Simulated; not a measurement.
# Pb2Si2Au2, r2SCAN: a self-consistent calculation at fixed positions

Program: an electronic-structure code (development build), plane waves with its own PAW datasets. The cell is a known structure type with other elements put in, at an estimated volume. It was generated, and needn't be a real material.

## Input

Lengths are in Å, energies in eV and positions fractional. Keys for the starting density, mixing and convergence are left out.

```yaml
crystal:
  lattice:
    - [2.218881, 3.843213, 0.0]
    - [-2.218881, 3.843213, 0.0]
    - [0.0, 0.0, 7.437176]
  atoms:
    - { symbol: Pb, position: [0.0, 0.0, 0.0] }
    - { symbol: Pb, position: [0.0, 0.0, 0.5] }
    - { symbol: Si, position: [0.3333, 0.3334, 0.295] }
    - { symbol: Si, position: [0.3334, 0.3333, 0.705] }
    - { symbol: Au, position: [0.6667, 0.6666, 0.222] }
    - { symbol: Au, position: [0.6666, 0.6667, 0.778] }
kpoints:
  mp_grid: { grid: [5, 5, 3], shift: [0.0, 0.0, 0.0] }
magnetization:
  spin_polarized: false
scf:
  occupations: { method: gaussian, width: 0.0635 }
  lower_state_search: "off"
hamiltonian:
  pseudopotentials: { kind: paw }
  xc: r2scan
basis:
  ecutwfc: 500
```

## Result

- Free energy: -51445.6586 eV per cell, -8574.2764 eV per atom (its zero depends on the PAW datasets)
- Energy extrapolated to zero smearing: -51445.6534 eV per cell
- Valence electrons: 74
- k-points at the start of the run: 24
- Spin: not polarised

Electrons near each atom are the smooth valence density's integral over a sphere (radii in Å: Pb 1.40, Si 1.40, Au 1.40). The spheres may overlap, only waves up to 11 Å⁻¹ are summed, and the values aren't ionic charges.

| Atom | Electrons |
|---|---|
| Pb 1 | 11.99 |
| Pb 2 | 12.02 |
| Si 3 | 3.19 |
| Si 4 | 3.19 |
| Au 5 | 17.94 |
| Au 6 | 17.94 |

Long-wave Fourier components of the smooth valence density, as its integral over the cell times exp(-iG·r), in electrons:

| h k l | d, Å | Re | Im |
|---|---|---|---|
| 0 0 1 | 7.437 | 4.29 | 0.00 |
| 0 1 0 | 3.843 | 2.68 | 21.2 |
| 1 0 0 | 3.843 | 2.68 | 21.2 |
| 1 1 0 | 3.843 | 2.69 | -21.2 |
| 0 0 2 | 3.719 | -10.6 | 0.00 |
| 0 1 1 | 3.414 | -1.85 | 4.66 |
| 0 1 -1 | 3.414 | -1.84 | 4.65 |
| 1 0 1 | 3.414 | -1.84 | 4.65 |
| 1 0 -1 | 3.414 | -1.85 | 4.66 |
| 1 1 1 | 3.414 | -1.84 | -4.66 |
| 1 1 -1 | 3.414 | -1.84 | -4.66 |
| 0 1 2 | 2.672 | 23.5 | -16.0 |
| 0 1 -2 | 2.672 | 23.5 | -16.0 |
| 1 0 2 | 2.672 | 23.5 | -16.0 |

This state isn't known to be the ground state.
